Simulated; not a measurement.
# CuO5TeBa2, a composed functional: a self-consistent calculation at fixed positions

Program: an electronic-structure code (development build), plane waves with its own PAW datasets. The cell is a crystal's, with a point defect. It was generated, and needn't be a real material.

## Input

Lengths are in Å, energies in eV and positions fractional. Keys for the starting density, mixing and convergence are left out.

```yaml
crystal:
  lattice:
    - [0.025615, 5.758478, 0.031073]
    - [5.698456, 0.025615, 0.077372]
    - [2.802227, 2.868027, -4.371276]
  atoms:
    - { symbol: Cu, position: [0.010972, 0.996731, 0.996696] }
    - { symbol: O, position: [0.227137, 0.30569, 0.996161] }
    - { symbol: O, position: [0.258049, 0.748796, 0.998038] }
    - { symbol: O, position: [0.775558, 0.713768, 0.012318] }
    - { symbol: O, position: [0.779097, 0.293094, 0.938455] }
    - { symbol: Te, position: [0.503751, 0.501601, 0.018954] }
    - { symbol: O, position: [0.266391, 0.2911, 0.471539] }
    - { symbol: Ba, position: [0.713515, 0.185494, 0.526751] }
    - { symbol: Ba, position: [0.191986, 0.704487, 0.575979] }
kpoints:
  mp_grid: { grid: [4, 4, 4], shift: [0.5, 0.0, 0.5] }
magnetization:
  spin_polarized: false
scf:
  occupations: { method: fermi_dirac, width: 0.0922 }
  lower_state_search: "off"
hamiltonian:
  pseudopotentials: { kind: paw }
  xc:
    exchange: { pbe: { weight: 1.0, kappa: 0.894, mu: 0.1592 } }
    correlation: pbe
total_charge: -1
basis:
  ecutwfc: 420
```

## Result

- Free energy: -28111.0997 eV per cell, -3123.4555 eV per atom (its zero depends on the PAW datasets)
- Energy extrapolated to zero smearing: -28111.0823 eV per cell
- Valence electrons: 86
- k-points at the start of the run: 32
- Spin: not polarised

Electrons near each atom are the smooth valence density's integral over a sphere (radii in Å: Cu 1.40, O 0.95, Te 1.40, Ba 1.40). The spheres may overlap, only waves up to 11 Å⁻¹ are summed, and the values aren't ionic charges.

| Atom | Electrons |
|---|---|
| Cu 1 | 18.69 |
| O 2 | 5.67 |
| O 3 | 5.71 |
| O 4 | 5.73 |
| O 5 | 5.70 |
| Te 6 | 14.87 |
| O 7 | 5.66 |
| Ba 8 | 7.41 |
| Ba 9 | 7.48 |

Long-wave Fourier components of the smooth valence density, as its integral over the cell times exp(-iG·r), in electrons:

| h k l | d, Å | Re | Im |
|---|---|---|---|
| 0 1 0 | 4.850 | -0.88 | -4.04 |
| 1 0 0 | 4.850 | 7.11 | -6.14 |
| 1 0 1 | 4.803 | 6.15 | 6.06 |
| 0 1 1 | 4.732 | 0.36 | 7.78 |
| 0 0 1 | 4.424 | 33.3 | 3.55 |
| 1 1 1 | 4.067 | 22.7 | -6.00 |
| 1 -1 0 | 4.032 | 21.2 | 0.07 |
| 1 1 0 | 3.035 | 24.8 | 3.12 |
| 1 -1 1 | 2.998 | 25.1 | -7.75 |
| 1 -1 -1 | 2.963 | 24.6 | 3.45 |
| 1 1 2 | 2.955 | 24.9 | -0.01 |
| 2 0 1 | 2.879 | 16.5 | -0.92 |
| 0 2 1 | 2.848 | 16.7 | 2.00 |
| 0 1 -1 | 2.649 | 2.51 | 4.21 |

This state isn't known to be the ground state.
